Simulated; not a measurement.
# Sm4In2H4, PBE: a self-consistent calculation at fixed positions

Program: an electronic-structure code (development build), plane waves with its own PAW datasets. The cell is a known structure type with other elements put in, then strained and with its atoms displaced. It was generated, and needn't be a real material.

## Input

Lengths are in Å, energies in eV and positions fractional. Keys for the starting density, mixing and convergence are left out.

```yaml
crystal:
  lattice:
    - [6.966541, 0.004442, -0.006041]
    - [0.004442, 6.969972, -0.009084]
    - [-0.00349, -0.005247, 4.032494]
  atoms:
    - { symbol: Sm, position: [0.191758, 0.682543, 0.50633] }
    - { symbol: Sm, position: [0.321862, 0.17279, 0.500575] }
    - { symbol: Sm, position: [0.809072, 0.317123, 0.498467] }
    - { symbol: Sm, position: [0.678215, 0.811117, 0.492096] }
    - { symbol: In, position: [0.003724, 0.001082, 0.007644] }
    - { symbol: In, position: [0.502212, 0.500595, 0.004794] }
    - { symbol: H, position: [0.383401, 0.874427, 0.002541] }
    - { symbol: H, position: [0.120367, 0.384102, 0.005498] }
    - { symbol: H, position: [0.618326, 0.120264, 0.996783] }
    - { symbol: H, position: [0.87911, 0.621712, 0.019494] }
kpoints:
  mp_grid: { grid: [3, 3, 5], shift: [0.0, 0.0, 0.5] }
magnetization:
  spin_polarized: false
scf:
  occupations: { method: fermi_dirac }
  lower_state_search: "off"
hamiltonian:
  pseudopotentials: { kind: paw }
  xc: pbe
basis:
  ecutwfc: 420
```

## Result

- Free energy: -44220.2158 eV per cell, -4422.0216 eV per atom (its zero depends on the PAW datasets)
- Energy extrapolated to zero smearing: -44218.6870 eV per cell
- Valence electrons: 94
- k-points at the start of the run: 23
- Spin: not polarised

Electrons near each atom are the smooth valence density's integral over a sphere (radii in Å: Sm 1.40, In 1.40, H 0.66). The spheres may overlap, only waves up to 11 Å⁻¹ are summed, and the values aren't ionic charges.

| Atom | Electrons |
|---|---|
| Sm 1 | 13.72 |
| Sm 2 | 13.71 |
| Sm 3 | 13.71 |
| Sm 4 | 13.72 |
| In 5 | 11.55 |
| In 6 | 11.59 |
| H 7 | 0.55 |
| H 8 | 0.54 |
| H 9 | 0.54 |
| H 10 | 0.54 |

Long-wave Fourier components of the smooth valence density, as its integral over the cell times exp(-iG·r), in electrons:

| h k l | d, Å | Re | Im |
|---|---|---|---|
| 0 1 0 | 6.970 | 0.25 | 0.60 |
| 1 0 0 | 6.966 | -2.15 | -0.12 |
| 1 1 0 | 4.930 | 11.8 | -1.75 |
| 1 -1 0 | 4.924 | 9.99 | -0.95 |
| 0 0 1 | 4.032 | -22.0 | -1.06 |
| 0 1 -1 | 3.494 | -0.36 | -0.05 |
| 1 0 -1 | 3.493 | 0.53 | -0.11 |
| 1 0 1 | 3.487 | 2.47 | 0.00 |
| 0 1 1 | 3.486 | -0.13 | -0.74 |
| 0 2 0 | 3.485 | -8.41 | -1.51 |
| 2 0 0 | 3.483 | -9.45 | -0.57 |
| 1 1 -1 | 3.126 | 19.8 | 0.47 |
| 1 -1 1 | 3.121 | 20.9 | -0.81 |
| 1 -1 -1 | 3.119 | 20.4 | 1.51 |

This state isn't known to be the ground state.
